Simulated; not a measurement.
# Br2Na2O8In, PBE: a self-consistent calculation at fixed positions

Program: an electronic-structure code (development build), plane waves with its own PAW datasets. The cell is a crystal's, with a point defect. It was generated, and needn't be a real material.

## Input

Lengths are in Å, energies in eV and positions fractional. Keys for the starting density, mixing and convergence are left out.

```yaml
crystal:
  lattice:
    - [0.009203, 5.193678, 0.038093]
    - [5.186921, 0.009203, 0.092476]
    - [2.494557, 2.558805, -5.707536]
  atoms:
    - { symbol: Br, position: [0.002137, 0.007063, 0.988293] }
    - { symbol: Br, position: [0.741651, 0.267078, 0.506726] }
    - { symbol: Na, position: [0.501495, 0.470039, 0.99442] }
    - { symbol: Na, position: [0.21974, 0.761426, 0.518711] }
    - { symbol: O, position: [0.233799, 0.834923, 0.829325] }
    - { symbol: O, position: [0.597962, 0.17743, 0.349592] }
    - { symbol: O, position: [0.936112, 0.304429, 0.84875] }
    - { symbol: O, position: [0.067609, 0.466802, 0.348622] }
    - { symbol: O, position: [0.520553, 0.405964, 0.656811] }
    - { symbol: O, position: [0.171952, 0.090605, 0.153107] }
    - { symbol: O, position: [0.804849, 0.923164, 0.66321] }
    - { symbol: O, position: [0.698595, 0.791259, 0.136769] }
    - { symbol: In, position: [0.85194, 0.903243, 0.350974] }
kpoints:
  mp_grid: { grid: [4, 4, 3], shift: [0.5, 0.5, 0.0] }
magnetization:
  spin_polarized: false
scf:
  occupations: { method: fermi_dirac }
  lower_state_search: "off"
hamiltonian:
  pseudopotentials: { kind: paw }
  xc: pbe
basis:
  ecutwfc: 420
```

## Result

- Free energy: -18649.7106 eV per cell, -1434.5931 eV per atom (its zero depends on the PAW datasets)
- Energy extrapolated to zero smearing: -18649.6338 eV per cell
- Valence electrons: 93
- k-points at the start of the run: 24
- Spin: not polarised

Electrons near each atom are the smooth valence density's integral over a sphere (radii in Å: Br 1.40, Na 1.40, O 0.95, In 1.40). The spheres may overlap, only waves up to 11 Å⁻¹ are summed, and the values aren't ionic charges.

| Atom | Electrons |
|---|---|
| Br 1 | 9.10 |
| Br 2 | 8.98 |
| Na 3 | 8.36 |
| Na 4 | 8.47 |
| O 5 | 5.65 |
| O 6 | 5.87 |
| O 7 | 5.80 |
| O 8 | 5.69 |
| O 9 | 5.84 |
| O 10 | 5.97 |
| O 11 | 5.71 |
| O 12 | 5.81 |
| In 13 | 13.20 |

Long-wave Fourier components of the smooth valence density, as its integral over the cell times exp(-iG·r), in electrons:

| h k l | d, Å | Re | Im |
|---|---|---|---|
| 0 0 1 | 5.770 | -5.91 | -5.88 |
| 0 1 0 | 4.793 | 9.55 | 2.77 |
| 1 0 0 | 4.762 | 7.37 | 8.51 |
| 1 0 1 | 4.710 | 3.00 | -10.1 |
| 0 1 1 | 4.667 | -1.71 | -10.9 |
| 1 1 1 | 3.675 | 6.20 | -3.01 |
| 1 -1 0 | 3.663 | 8.55 | 0.69 |
| 1 1 0 | 3.151 | 18.2 | 10.2 |
| 0 1 -1 | 3.143 | -3.85 | 2.30 |
| 1 -1 1 | 3.114 | 18.2 | -6.24 |
| 1 0 -1 | 3.113 | -8.24 | 0.04 |
| 1 -1 -1 | 3.072 | 13.6 | 6.51 |
| 1 0 2 | 3.070 | -6.71 | 5.31 |
| 1 1 2 | 3.051 | 11.2 | 0.05 |

This state isn't known to be the ground state.
